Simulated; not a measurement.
# CeZn2P2, PBE: a self-consistent calculation at fixed positions

Program: an electronic-structure code (development build), plane waves with its own PAW datasets. The cell is a known structure type with other elements put in, then strained and with its atoms displaced. It was generated, and needn't be a real material.

## Input

Lengths are in Å, energies in eV and positions fractional. Keys for the starting density, mixing and convergence are left out.

```yaml
crystal:
  lattice:
    - [-0.001424, 4.17587, 0.021609]
    - [4.069183, -0.001424, 0.021827]
    - [2.007398, 2.061006, -4.922279]
  atoms:
    - { symbol: Ce, position: [0.007211, 0.994029, 0.989459] }
    - { symbol: Zn, position: [0.747021, 0.257225, 0.495505] }
    - { symbol: Zn, position: [0.250739, 0.74626, 0.500292] }
    - { symbol: P, position: [0.373746, 0.393535, 0.245752] }
    - { symbol: P, position: [0.622021, 0.624167, 0.752308] }
kpoints:
  mp_grid: { grid: [5, 5, 4], shift: [0.5, 0.0, 0.0] }
magnetization:
  spin_polarized: false
scf:
  occupations: { method: fermi_dirac, width: 0.0487 }
  lower_state_search: "off"
hamiltonian:
  pseudopotentials: { kind: paw }
  xc: pbe
basis:
  ecutwfc: 420
```

## Result

- Free energy: -14726.8751 eV per cell, -2945.3750 eV per atom (its zero depends on the PAW datasets)
- Energy extrapolated to zero smearing: -14726.8418 eV per cell
- Valence electrons: 46
- k-points at the start of the run: 51
- Spin: not polarised

Electrons near each atom are the smooth valence density's integral over a sphere (radii in Å: Ce 1.40, Zn 1.40, P 1.39). The spheres may overlap, only waves up to 11 Å⁻¹ are summed, and the values aren't ionic charges.

| Atom | Electrons |
|---|---|
| Ce 1 | 9.42 |
| Zn 2 | 11.64 |
| Zn 3 | 11.65 |
| P 4 | 4.79 |
| P 5 | 4.79 |

Long-wave Fourier components of the smooth valence density, as its integral over the cell times exp(-iG·r), in electrons:

| h k l | d, Å | Re | Im |
|---|---|---|---|
| 0 0 1 | 4.944 | -12.3 | 0.28 |
| 1 0 0 | 3.861 | 2.42 | -0.36 |
| 1 0 1 | 3.832 | 3.10 | 0.07 |
| 0 1 0 | 3.777 | 1.72 | 0.49 |
| 0 1 1 | 3.749 | 3.06 | 0.85 |
| 1 -1 0 | 2.915 | -8.93 | -0.44 |
| 1 1 1 | 2.913 | -8.94 | -0.02 |
| 1 0 -1 | 2.600 | 5.09 | -0.38 |
| 0 1 -1 | 2.575 | 5.70 | -0.21 |
| 1 0 2 | 2.574 | 4.35 | 0.32 |
| 0 1 2 | 2.548 | 4.85 | 0.48 |
| 1 1 0 | 2.526 | 18.5 | -0.08 |
| 1 -1 1 | 2.512 | 18.4 | 0.42 |
| 1 -1 -1 | 2.511 | 18.1 | -0.41 |

This state isn't known to be the ground state.
